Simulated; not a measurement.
# Y2BaNiP5, HSE06: a self-consistent calculation at fixed positions

Program: an electronic-structure code (development build), plane waves with its own PAW datasets. The cell is a known structure type with other elements put in, at an estimated volume. It was generated, and needn't be a real material.

## Input

Lengths are in Å, energies in eV and positions fractional. Keys for the starting density, mixing and convergence are left out.

```yaml
crystal:
  lattice:
    - [0.0, 6.448933, 0.0]
    - [4.208259, 0.0, 0.0]
    - [2.104129, 3.224466, -6.345405]
  atoms:
    - { symbol: "Y", position: [0.7022, 0.2022, 0.5956] }
    - { symbol: "Y", position: [0.2978, 0.7978, 0.4044] }
    - { symbol: Ba, position: [0.0, 0.0, 0.0] }
    - { symbol: Ni, position: [0.5, 0.5, 0.0] }
    - { symbol: P, position: [0.1103, 0.3504, 0.2992] }
    - { symbol: P, position: [0.5905, 0.3504, 0.2992] }
    - { symbol: P, position: [0.8897, 0.6496, 0.7008] }
    - { symbol: P, position: [0.4095, 0.6496, 0.7008] }
    - { symbol: P, position: [0.5, 0.0, 0.0] }
kpoints:
  mp_grid: { grid: [2, 3, 2], shift: [0, 0, 0] }
magnetization:
  spin_polarized: false
scf:
  occupations: { method: fermi_dirac, width: 0.0659 }
hamiltonian:
  pseudopotentials: { kind: paw }
  xc: hse06
basis:
  ecutwfc: 420
```

## Result

The hybrid ran on the mesh above. Its free energy and density were then corrected to a 3×5×3 mesh, by adding the change that a PBE run showed between the two meshes.

- Free energy: -23279.4685 eV per cell, -2586.6076 eV per atom (its zero depends on the PAW datasets)
- Valence electrons: 75
- k-points at the start of the run: 6
- Spin: not polarised

Electrons near each atom are the smooth valence density's integral over a sphere (radii in Å: Y 1.40, Ba 1.40, Ni 1.38, P 1.39). The spheres may overlap, only waves up to 11 Å⁻¹ are summed, and the values aren't ionic charges.

| Atom | Electrons |
|---|---|
| Y 1 | 9.29 |
| Y 2 | 9.29 |
| Ba 3 | 7.42 |
| Ni 4 | 18.25 |
| P 5 | 4.59 |
| P 6 | 4.59 |
| P 7 | 4.59 |
| P 8 | 4.59 |
| P 9 | 5.04 |

Long-wave Fourier components of the smooth valence density, as its integral over the cell times exp(-iG·r), in electrons:

| h k l | d, Å | Re | Im |
|---|---|---|---|
| 0 0 1 | 6.345 | 8.52 | 0.00 |
| 1 0 0 | 5.749 | -18.9 | 0.00 |
| 1 0 1 | 5.749 | -18.9 | 0.00 |
| 0 1 0 | 3.994 | -9.75 | 0.00 |
| 0 1 1 | 3.994 | -9.74 | 0.00 |
| 1 0 -1 | 3.537 | -2.12 | 0.00 |
| 1 0 2 | 3.537 | -2.12 | 0.00 |
| 1 1 1 | 3.524 | 4.61 | 0.00 |
| 1 -1 0 | 3.524 | 4.61 | 0.00 |
| 2 0 1 | 3.224 | 23.0 | 0.00 |
| 0 0 2 | 3.173 | 17.1 | 0.00 |
| 1 1 0 | 3.081 | 24.3 | 0.00 |
| 1 1 2 | 3.081 | 24.2 | 0.00 |
| 1 -1 -1 | 3.081 | 24.2 | 0.00 |

This state isn't known to be the ground state.
